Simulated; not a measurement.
# Ni5SrTbBrBi2O4, PBE: a self-consistent calculation at fixed positions

Program: an electronic-structure code (development build), plane waves with its own PAW datasets. The cell is a stack of two films. It was generated, and needn't be a real material.

## Input

Lengths are in Å, energies in eV and positions fractional. Keys for the starting density, mixing and convergence are left out.

```yaml
crystal:
  lattice:
    - [4.517647, -0.069859, -0.040883]
    - [0.062025, -3.968288, -0.009228]
    - [-0.121428, 0.030869, 13.124525]
  atoms:
    - { symbol: Ni, position: [0.005532, 0.20214, 0.290111] }
    - { symbol: Ni, position: [0.466506, 0.169635, 0.186164] }
    - { symbol: Sr, position: [0.963381, 0.100395, 0.074602] }
    - { symbol: Ni, position: [0.565176, 0.693503, 0.074522] }
    - { symbol: Ni, position: [0.165666, 0.698312, 0.242883] }
    - { symbol: Ni, position: [0.708823, 0.679418, 0.255404] }
    - { symbol: Tb, position: [0.541796, 0.23967, 0.599492] }
    - { symbol: Br, position: [0.584375, 0.243401, 0.913131] }
    - { symbol: Bi, position: [0.084018, 0.630139, 0.440967] }
    - { symbol: Bi, position: [0.02147, 0.706729, 0.775123] }
    - { symbol: O, position: [0.578376, 0.77046, 0.51905] }
    - { symbol: O, position: [0.007654, 0.239001, 0.524708] }
    - { symbol: O, position: [0.547406, 0.756202, 0.692204] }
    - { symbol: O, position: [0.036416, 0.21206, 0.725169] }
kpoints:
  mp_grid: { grid: [4, 5, 2], shift: [0.5, 0.0, 0.5] }
magnetization:
  spin_polarized: false
scf:
  occupations: { method: fermi_dirac }
  lower_state_search: "off"
hamiltonian:
  pseudopotentials: { kind: paw }
  xc: pbe
basis:
  ecutwfc: 420
```

## Result

- Free energy: -72525.6638 eV per cell, -5180.4046 eV per atom (its zero depends on the PAW datasets)
- Energy extrapolated to zero smearing: -72525.1425 eV per cell
- Valence electrons: 180
- k-points at the start of the run: 20
- Spin: not polarised

Electrons near each atom are the smooth valence density's integral over a sphere (radii in Å: Ni 1.38, Sr 1.40, Tb 1.40, Br 1.40, Bi 1.40, O 0.95). The spheres may overlap, only waves up to 11 Å⁻¹ are summed, and the values aren't ionic charges.

| Atom | Electrons |
|---|---|
| Ni 1 | 17.94 |
| Ni 2 | 17.77 |
| Sr 3 | 8.35 |
| Ni 4 | 17.54 |
| Ni 5 | 18.22 |
| Ni 6 | 17.98 |
| Tb 7 | 16.94 |
| Br 8 | 6.11 |
| Bi 9 | 12.97 |
| Bi 10 | 12.77 |
| O 11 | 5.60 |
| O 12 | 5.71 |
| O 13 | 5.58 |
| O 14 | 5.70 |

Long-wave Fourier components of the smooth valence density, as its integral over the cell times exp(-iG·r), in electrons:

| h k l | d, Å | Re | Im |
|---|---|---|---|
| 0 0 1 | 13.123 | -8.15 | -44.9 |
| 0 0 2 | 6.561 | -38.8 | -31.3 |
| 1 0 0 | 4.515 | -1.27 | 7.64 |
| 0 0 3 | 4.374 | -8.97 | 22.5 |
| 1 0 -1 | 4.294 | -12.0 | 9.72 |
| 1 0 1 | 4.246 | -17.7 | 1.63 |
| 0 1 0 | 3.967 | -5.67 | 9.76 |
| 0 1 -1 | 3.802 | -5.05 | 7.05 |
| 0 1 1 | 3.793 | 15.5 | 11.7 |
| 1 0 -2 | 3.752 | -28.7 | -35.1 |
| 1 0 2 | 3.688 | -12.4 | 49.2 |
| 0 1 -2 | 3.401 | 7.92 | 1.05 |
| 0 1 2 | 3.388 | -8.64 | -16.1 |
| 0 0 4 | 3.281 | 37.3 | -14.5 |

This state isn't known to be the ground state.
